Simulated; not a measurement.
# OH2, a composed functional: a self-consistent calculation at fixed positions

Program: an electronic-structure code (development build), plane waves with its own PAW datasets. The system is an isolated atom, molecule or cluster in a periodic box.

## Input

Lengths are in Å, energies in eV and positions fractional. Keys for the starting density, mixing and convergence are left out.

```yaml
crystal:
  lattice:
    - [11.788798, 0.0, 0.0]
    - [0.0, 12.089452, 0.0]
    - [0.0, 0.0, 11.823083]
  atoms:
    - { symbol: O, position: [0.536676324, 0.516666992, 0.508918206] }
    - { symbol: H, position: [0.513337198, 0.45180122, 0.461980104] }
    - { symbol: H, position: [0.463323676, 0.54819878, 0.538019896] }
kpoints:
  mp_grid: { grid: [1, 1, 1], shift: [0, 0, 0] }
magnetization:
  spin_polarized: false
scf:
  occupations: { method: methfessel_paxton, width: 0.1902 }
hamiltonian:
  pseudopotentials: { kind: paw }
  xc:
    exchange: pbe
    correlation: pbe
    exx: [{ coeff: 0.302, omega: 0.488 }, { coeff: 0.115 }]
total_charge: -1
basis:
  ecutwfc: 420
```

## Result

- Free energy: -600.3000 eV per cell, -200.1000 eV per atom (its zero depends on the PAW datasets)
- Valence electrons: 9
- k-points at the start of the run: 1
- Spin: not polarised

Electrons near each atom are the smooth valence density's integral over a sphere (radii in Å: O 0.95, H 0.66). The spheres may overlap, only waves up to 11 Å⁻¹ are summed, and the values aren't ionic charges.

| Atom | Electrons |
|---|---|
| O 1 | 5.92 |
| H 2 | 0.97 |
| H 3 | 0.96 |

Long-wave Fourier components of the smooth valence density, as its integral over the cell times exp(-iG·r), in electrons:

| h k l | d, Å | Re | Im |
|---|---|---|---|
| 0 1 0 | 12.089 | -7.80 | 0.63 |
| 0 0 1 | 11.823 | -7.85 | 0.34 |
| 1 0 0 | 11.789 | -7.71 | 1.24 |
| 0 1 1 | 8.453 | 7.40 | -0.99 |
| 0 1 -1 | 8.453 | 7.64 | -0.30 |
| 1 1 0 | 8.440 | 7.29 | -1.92 |
| 1 -1 0 | 8.440 | 7.47 | -0.68 |
| 1 0 1 | 8.348 | 7.38 | -1.63 |
| 1 0 -1 | 8.348 | 7.45 | -0.97 |
| 1 1 1 | 6.869 | -6.89 | 2.23 |
| 1 1 -1 | 6.869 | -7.18 | 1.57 |
| 1 -1 1 | 6.869 | -7.29 | 1.00 |
| 1 -1 -1 | 6.869 | -7.16 | 0.35 |
| 0 2 0 | 6.045 | 6.94 | -1.25 |

This state isn't known to be the ground state.
